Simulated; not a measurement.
# Sn2La2Ag2, HSE06: a self-consistent calculation at fixed positions

Program: an electronic-structure code (development build), plane waves with its own PAW datasets. The cell is a known structure type with other elements put in, then strained and with its atoms displaced. It was generated, and needn't be a real material.

## Input

Lengths are in Å, energies in eV and positions fractional. Keys for the starting density, mixing and convergence are left out.

```yaml
crystal:
  lattice:
    - [4.801071, 0.083939, 0.155396]
    - [-2.327843, 4.185728, 0.078996]
    - [0.242465, 0.282314, 7.440587]
  atoms:
    - { symbol: Sn, position: [0.382091, 0.668025, 0.26923] }
    - { symbol: Sn, position: [0.640509, 0.316428, 0.773819] }
    - { symbol: La, position: [0.002046, 0.979067, 0.992173] }
    - { symbol: La, position: [0.019728, 0.024627, 0.498909] }
    - { symbol: Ag, position: [0.365706, 0.639602, 0.675224] }
    - { symbol: Ag, position: [0.707525, 0.332504, 0.213178] }
kpoints:
  mp_grid: { grid: [3, 3, 1], shift: [0, 0, 0] }
magnetization:
  spin_polarized: false
scf:
  occupations: { method: fermi_dirac }
hamiltonian:
  pseudopotentials: { kind: paw }
  xc: hse06
basis:
  ecutwfc: 420
```

## Result

The hybrid ran on the mesh above. Its free energy and density were then corrected to a 4×4×3 mesh, by adding the change that a PBE run showed between the two meshes.

- Free energy: -39756.9686 eV per cell, -6626.1614 eV per atom (its zero depends on the PAW datasets)
- Valence electrons: 88
- k-points at the start of the run: 5
- Spin: not polarised

Electrons near each atom are the smooth valence density's integral over a sphere (radii in Å: Sn 1.40, La 1.40, Ag 1.40). The spheres may overlap, only waves up to 11 Å⁻¹ are summed, and the values aren't ionic charges.

| Atom | Electrons |
|---|---|
| Sn 1 | 12.41 |
| Sn 2 | 12.43 |
| La 3 | 8.20 |
| La 4 | 8.21 |
| Ag 5 | 18.24 |
| Ag 6 | 18.19 |

Long-wave Fourier components of the smooth valence density, as the integral over the cell of the density times exp(-iG·r), in electrons:

| h k l | d, Å | Re | Im |
|---|---|---|---|
| 0 0 1 | 7.414 | -3.60 | -1.10 |
| 1 0 0 | 4.223 | -16.1 | 3.51 |
| 0 1 0 | 4.217 | -14.4 | -2.16 |
| 1 -1 0 | 4.112 | -7.81 | 4.42 |
| 1 0 1 | 3.824 | 12.9 | 7.12 |
| 0 1 1 | 3.787 | -2.46 | -8.98 |
| 0 0 2 | 3.707 | -29.2 | -12.3 |
| 1 -1 1 | 3.624 | -6.55 | -6.01 |
| 1 -1 -1 | 3.568 | 2.97 | -17.9 |
| 0 1 -1 | 3.555 | 7.57 | -8.36 |
| 1 0 -1 | 3.532 | -5.91 | 13.8 |
| 1 0 2 | 2.923 | 23.2 | -0.83 |
| 0 1 2 | 2.891 | 27.5 | 11.7 |
| 1 -1 2 | 2.779 | 26.3 | 3.61 |

This state isn't known to be the ground state.
